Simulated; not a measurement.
# CsPd2Si2, BLYP with spin-orbit coupling: a self-consistent calculation at fixed positions

Program: an electronic-structure code (development build), plane waves with its own PAW datasets. The cell is a known structure type with other elements put in, at an estimated volume. It was generated, and needn't be a real material.

## Input

Lengths are in Å, energies in eV and positions fractional. Keys for the starting density, mixing and convergence are left out.

```yaml
crystal:
  lattice:
    - [0.0, 4.278356, 0.0]
    - [4.278356, 0.0, 0.0]
    - [2.139178, 2.139178, -5.103949]
  atoms:
    - { symbol: Cs, position: [0.0, 0.0, 0.0] }
    - { symbol: Pd, position: [0.75, 0.25, 0.5], spin: 1, spin_axis: [0.36055, 0.36055, -0.86024] }
    - { symbol: Pd, position: [0.25, 0.75, 0.5], spin: 1, spin_axis: [0.36055, 0.36055, -0.86024] }
    - { symbol: Si, position: [0.375, 0.375, 0.25] }
    - { symbol: Si, position: [0.625, 0.625, 0.75] }
kpoints:
  mp_grid: { grid: [5, 5, 4], shift: [0.0, 0.0, 0.0] }
magnetization:
  noncollinear: true
  spin_orbit: true
scf:
  occupations: { method: fermi_dirac }
hamiltonian:
  pseudopotentials: { kind: paw_fr }
  xc: blyp
basis:
  ecutwfc: 420
```

## Result

- Free energy: -20951.3104 eV per cell, -4190.2621 eV per atom (its zero depends on the PAW datasets)
- Energy extrapolated to zero smearing: -20951.2481 eV per cell
- Valence electrons: 53
- k-points at the start of the run: 33
- Spin: spinor wavefunctions, with every site's spin moment under 0.01 μB

Electrons near each atom are the smooth valence density's integral over a sphere (radii in Å: Cs 1.40, Pd 1.40, Si 1.40). The spheres may overlap, only waves up to 11 Å⁻¹ are summed, and the values aren't ionic charges.

| Atom | Electrons |
|---|---|
| Cs 1 | 6.85 |
| Pd 2 | 17.48 |
| Pd 3 | 17.48 |
| Si 4 | 3.50 |
| Si 5 | 3.50 |

Long-wave Fourier components of the smooth valence density, as its integral over the cell times exp(-iG·r), in electrons:

| h k l | d, Å | Re | Im |
|---|---|---|---|
| 0 0 1 | 5.104 | -24.7 | 0.00 |
| 0 1 0 | 3.946 | 1.93 | 0.00 |
| 0 1 1 | 3.946 | 1.93 | 0.00 |
| 1 0 0 | 3.946 | 1.93 | 0.00 |
| 1 0 1 | 3.946 | 1.93 | 0.00 |
| 1 1 1 | 3.025 | -18.2 | 0.00 |
| 1 -1 0 | 3.025 | -18.2 | 0.00 |
| 0 1 2 | 2.663 | 3.28 | 0.00 |
| 0 1 -1 | 2.663 | 3.28 | 0.00 |
| 1 0 2 | 2.663 | 3.28 | 0.00 |
| 1 0 -1 | 2.663 | 3.28 | 0.00 |
| 1 1 0 | 2.602 | 22.7 | 0.00 |
| 1 1 2 | 2.602 | 22.7 | 0.00 |
| 1 -1 1 | 2.602 | 22.7 | 0.00 |

This state isn't known to be the ground state.
